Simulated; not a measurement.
# Lu2Fe2Cl12, PBE: a self-consistent calculation at fixed positions

Program: an electronic-structure code (development build), plane waves with its own PAW datasets. The cell is a known structure type with other elements put in, then strained and with its atoms displaced. It was generated, and needn't be a real material.

## Input

Lengths are in Å, energies in eV and positions fractional. Keys for the starting density, mixing and convergence are left out.

```yaml
crystal:
  lattice:
    - [3.036198, 5.470758, 0.002387]
    - [-3.152352, 5.537819, 0.038421]
    - [-0.067595, 0.044197, 11.884147]
  atoms:
    - { symbol: Lu, position: [0.652103, 0.658102, 0.750391] }
    - { symbol: Lu, position: [0.360548, 0.336142, 0.250452] }
    - { symbol: Fe, position: [0.992016, 0.997601, 0.744263] }
    - { symbol: Fe, position: [0.972311, 0.034191, 0.254708] }
    - { symbol: Cl, position: [0.322757, 0.982312, 0.632872] }
    - { symbol: Cl, position: [0.69547, 0.33559, 0.626301] }
    - { symbol: Cl, position: [0.967, 0.685259, 0.640252] }
    - { symbol: Cl, position: [0.672123, 0.975548, 0.877705] }
    - { symbol: Cl, position: [0.958809, 0.354774, 0.870345] }
    - { symbol: Cl, position: [0.331896, 0.699427, 0.867257] }
    - { symbol: Cl, position: [0.677558, 0.005521, 0.365344] }
    - { symbol: Cl, position: [0.285385, 0.67344, 0.374272] }
    - { symbol: Cl, position: [0.032041, 0.312147, 0.374706] }
    - { symbol: Cl, position: [0.29858, 0.035494, 0.131634] }
    - { symbol: Cl, position: [0.002568, 0.678369, 0.128893] }
    - { symbol: Cl, position: [0.654448, 0.328052, 0.130804] }
kpoints:
  mp_grid: { grid: [4, 4, 2], shift: [0.5, 0.0, 0.5] }
magnetization:
  spin_polarized: false
scf:
  occupations: { method: fermi_dirac }
  lower_state_search: "off"
hamiltonian:
  pseudopotentials: { kind: paw }
  xc: pbe
basis:
  ecutwfc: 420
```

## Result

- Free energy: -51398.3524 eV per cell, -3212.3970 eV per atom (its zero depends on the PAW datasets)
- Energy extrapolated to zero smearing: -51398.0950 eV per cell
- Valence electrons: 166
- k-points at the start of the run: 16
- Spin: not polarised

Electrons near each atom are the smooth valence density's integral over a sphere (radii in Å: Lu 1.40, Fe 1.40, Cl 1.28). The spheres may overlap, only waves up to 11 Å⁻¹ are summed, and the values aren't ionic charges.

| Atom | Electrons |
|---|---|
| Lu 1 | 23.32 |
| Lu 2 | 23.18 |
| Fe 3 | 15.18 |
| Fe 4 | 15.23 |
| Cl 5 | 6.23 |
| Cl 6 | 6.24 |
| Cl 7 | 6.23 |
| Cl 8 | 6.16 |
| Cl 9 | 6.24 |
| Cl 10 | 6.27 |
| Cl 11 | 6.26 |
| Cl 12 | 6.22 |
| Cl 13 | 6.18 |
| Cl 14 | 6.18 |
| Cl 15 | 6.16 |
| Cl 16 | 6.29 |

Long-wave Fourier components of the smooth valence density, as its integral over the cell times exp(-iG·r), in electrons:

| h k l | d, Å | Re | Im |
|---|---|---|---|
| 0 0 1 | 11.883 | -0.70 | 0.20 |
| 0 0 2 | 5.942 | -77.3 | 0.18 |
| 1 1 0 | 5.503 | 13.6 | -0.15 |
| 0 1 0 | 5.443 | 6.92 | -1.97 |
| 1 0 0 | 5.345 | 5.28 | 4.69 |
| 1 1 1 | 5.008 | 41.3 | -1.17 |
| 1 1 -1 | 4.980 | -44.3 | 0.72 |
| 0 1 1 | 4.974 | -43.2 | -0.47 |
| 0 1 -1 | 4.923 | 41.3 | 1.63 |
| 1 0 -1 | 4.886 | 32.7 | -0.01 |
| 1 0 1 | 4.863 | -37.0 | 1.88 |
| 1 1 2 | 4.052 | -12.3 | -1.79 |
| 0 1 2 | 4.041 | -5.72 | 2.03 |
| 1 1 -2 | 4.023 | -10.6 | 0.15 |

This state isn't known to be the ground state.
